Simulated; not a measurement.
# La4CuLiO8, PBE: a self-consistent calculation at fixed positions

Program: an electronic-structure code (development build), plane waves with its own PAW datasets. The cell is a slab in vacuum. It was generated, and needn't be a real material.

## Input

Lengths are in Å, energies in eV and positions fractional. Keys for the starting density, mixing and convergence are left out.

```yaml
crystal:
  lattice:
    - [7.154696, 0.0, 0.0]
    - [-2.049495, -4.792148, 0.0]
    - [0.0, 0.0, 15.838337]
  atoms:
    - { symbol: La, position: [0.726184, 0.353885, 0.291599] }
    - { symbol: La, position: [0.261002, 0.678388, 0.289195] }
    - { symbol: La, position: [0.743074, 0.896619, 0.115756] }
    - { symbol: La, position: [0.278404, 0.188775, 0.133583] }
    - { symbol: Cu, position: [0.000977, 0.02156, 0.287264] }
    - { symbol: Li, position: [0.030118, 0.519967, 0.117882] }
    - { symbol: O, position: [0.986668, 0.758787, 0.209343] }
    - { symbol: O, position: [0.984378, 0.263601, 0.045875] }
    - { symbol: O, position: [0.000445, 0.251304, 0.208361] }
    - { symbol: O, position: [0.017092, 0.792886, 0.047122] }
    - { symbol: O, position: [0.348759, 0.214179, 0.290698] }
    - { symbol: O, position: [0.625142, 0.837195, 0.294449] }
    - { symbol: O, position: [0.368001, 0.71913, 0.134759] }
    - { symbol: O, position: [0.629463, 0.325141, 0.124689] }
kpoints:
  mp_grid: { grid: [3, 4, 1], shift: [0.0, 0.5, 0.0] }
magnetization:
  spin_polarized: true
scf:
  occupations: { method: gaussian, width: 0.2324 }
hamiltonian:
  pseudopotentials: { kind: paw }
  xc: pbe
basis:
  ecutwfc: 420
```

## Result

- Free energy: -36378.7152 eV per cell, -2598.4797 eV per atom (its zero depends on the PAW datasets)
- Energy extrapolated to zero smearing: -36378.6366 eV per cell
- Valence electrons: 114
- k-points at the start of the run: 6
- Spin: collinear
- Total spin moment of the cell: about 1.8 μB

Electrons near each atom are the smooth valence density's integral over a sphere (radii in Å: La 1.40, Cu 1.40, Li 1.40, O 0.95). The spheres may overlap, only waves up to 11 Å⁻¹ are summed, and the values aren't ionic charges. The spin moments are the program's own, from other spheres that don't overlap.

| Atom | Electrons | Spin moment, μB |
|---|---|---|
| La 1 | 8.18 | 0.00 |
| La 2 | 8.24 | 0.00 |
| La 3 | 8.24 | 0.00 |
| La 4 | 8.26 | 0.00 |
| Cu 5 | 19.52 | 0.05 |
| Li 6 | 4.62 | 0.01 |
| O 7 | 5.70 | 0.04 |
| O 8 | 5.49 | 0.54 |
| O 9 | 5.78 | 0.03 |
| O 10 | 5.41 | 0.72 |
| O 11 | 5.57 | 0.01 |
| O 12 | 5.55 | 0.01 |
| O 13 | 5.57 | 0.07 |
| O 14 | 5.56 | 0.10 |

Long-wave Fourier components of the smooth valence density, as the integral over the cell of the density times exp(-iG·r), in electrons:

| h k l | d, Å | Re | Im |
|---|---|---|---|
| 0 0 1 | 15.838 | 27.2 | -90.4 |
| 0 0 2 | 7.919 | -43.3 | -21.9 |
| 1 0 0 | 6.578 | 24.3 | -0.84 |
| 1 0 1 | 6.075 | 6.07 | -16.5 |
| 1 0 -1 | 6.075 | 9.08 | 17.7 |
| 0 0 3 | 5.279 | 8.35 | 11.8 |
| 1 0 2 | 5.060 | -7.30 | 1.12 |
| 1 0 -2 | 5.060 | -6.98 | 3.95 |
| 1 -1 0 | 4.897 | 13.9 | 3.37 |
| 0 1 0 | 4.792 | 17.1 | -3.88 |
| 1 -1 1 | 4.678 | 1.58 | -12.3 |
| 1 -1 -1 | 4.678 | -3.67 | 13.5 |
| 0 1 1 | 4.587 | -4.08 | -15.8 |
| 0 1 -1 | 4.587 | 2.52 | 14.6 |

This state isn't known to be the ground state.
